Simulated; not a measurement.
# Ir2Al4As8, PBE: a self-consistent calculation at fixed positions

Program: an electronic-structure code (development build), plane waves with its own PAW datasets. The cell is disordered. It was generated, and needn't be a real material.

## Input

Lengths are in Å, energies in eV and positions fractional. Keys for the starting density, mixing and convergence are left out.

```yaml
crystal:
  lattice:
    - [7.54066, 0.83202, -0.476646]
    - [0.484384, 6.599768, -0.266642]
    - [1.055144, 1.287083, 6.141117]
  atoms:
    - { symbol: Ir, position: [0.775741, 0.251548, 0.559754] }
    - { symbol: Ir, position: [0.660756, 0.369511, 0.011988] }
    - { symbol: Al, position: [0.807492, 0.962125, 0.251544] }
    - { symbol: Al, position: [0.217115, 0.774755, 0.174389] }
    - { symbol: Al, position: [0.027601, 0.117912, 0.916234] }
    - { symbol: Al, position: [0.683583, 0.846411, 0.750658] }
    - { symbol: As, position: [0.930203, 0.629968, 0.030903] }
    - { symbol: As, position: [0.248231, 0.359884, 0.65608] }
    - { symbol: As, position: [0.538372, 0.714884, 0.368901] }
    - { symbol: As, position: [0.472194, 0.13913, 0.384821] }
    - { symbol: As, position: [0.115224, 0.944064, 0.546026] }
    - { symbol: As, position: [0.234041, 0.33871, 0.096394] }
    - { symbol: As, position: [0.379835, 0.666506, 0.788927] }
    - { symbol: As, position: [0.95037, 0.612136, 0.507596] }
kpoints:
  mp_grid: { grid: [3, 3, 3], shift: [0.5, 0.5, 0.5] }
magnetization:
  spin_polarized: false
scf:
  occupations: { method: fermi_dirac }
  lower_state_search: "off"
hamiltonian:
  pseudopotentials: { kind: paw }
  xc: pbe
basis:
  ecutwfc: 420
```

## Result

- Free energy: -64863.4205 eV per cell, -4633.1015 eV per atom (its zero depends on the PAW datasets)
- Energy extrapolated to zero smearing: -64863.2602 eV per cell
- Valence electrons: 166
- k-points at the start of the run: 14
- Spin: not polarised

Electrons near each atom are the smooth valence density's integral over a sphere (radii in Å: Ir 1.40, Al 1.40, As 1.40). The spheres may overlap, only waves up to 11 Å⁻¹ are summed, and the values aren't ionic charges.

| Atom | Electrons |
|---|---|
| Ir 1 | 15.50 |
| Ir 2 | 15.48 |
| Al 3 | 1.94 |
| Al 4 | 1.85 |
| Al 5 | 1.86 |
| Al 6 | 1.75 |
| As 7 | 13.81 |
| As 8 | 13.85 |
| As 9 | 13.77 |
| As 10 | 13.84 |
| As 11 | 13.80 |
| As 12 | 13.81 |
| As 13 | 13.86 |
| As 14 | 13.88 |

Long-wave Fourier components of the smooth valence density, as its integral over the cell times exp(-iG·r), in electrons:

| h k l | d, Å | Re | Im |
|---|---|---|---|
| 1 0 0 | 7.436 | -2.67 | -5.22 |
| 0 1 0 | 6.430 | -29.0 | -7.35 |
| 0 0 1 | 6.235 | -21.8 | 3.24 |
| 1 1 0 | 5.321 | -1.98 | 6.12 |
| 1 0 1 | 5.024 | 9.07 | 11.1 |
| 0 1 1 | 4.871 | -25.6 | -9.94 |
| 1 0 -1 | 4.565 | -11.7 | -7.52 |
| 1 1 1 | 4.513 | -1.76 | 27.0 |
| 1 -1 0 | 4.508 | -3.95 | -13.4 |
| 0 1 -1 | 4.164 | -22.9 | 4.42 |
| 1 -1 -1 | 3.743 | 21.0 | 1.86 |
| 2 0 0 | 3.718 | -0.99 | 3.83 |
| 1 1 -1 | 3.701 | -2.47 | -16.9 |
| 1 -1 1 | 3.569 | -4.41 | -0.94 |

This state isn't known to be the ground state.
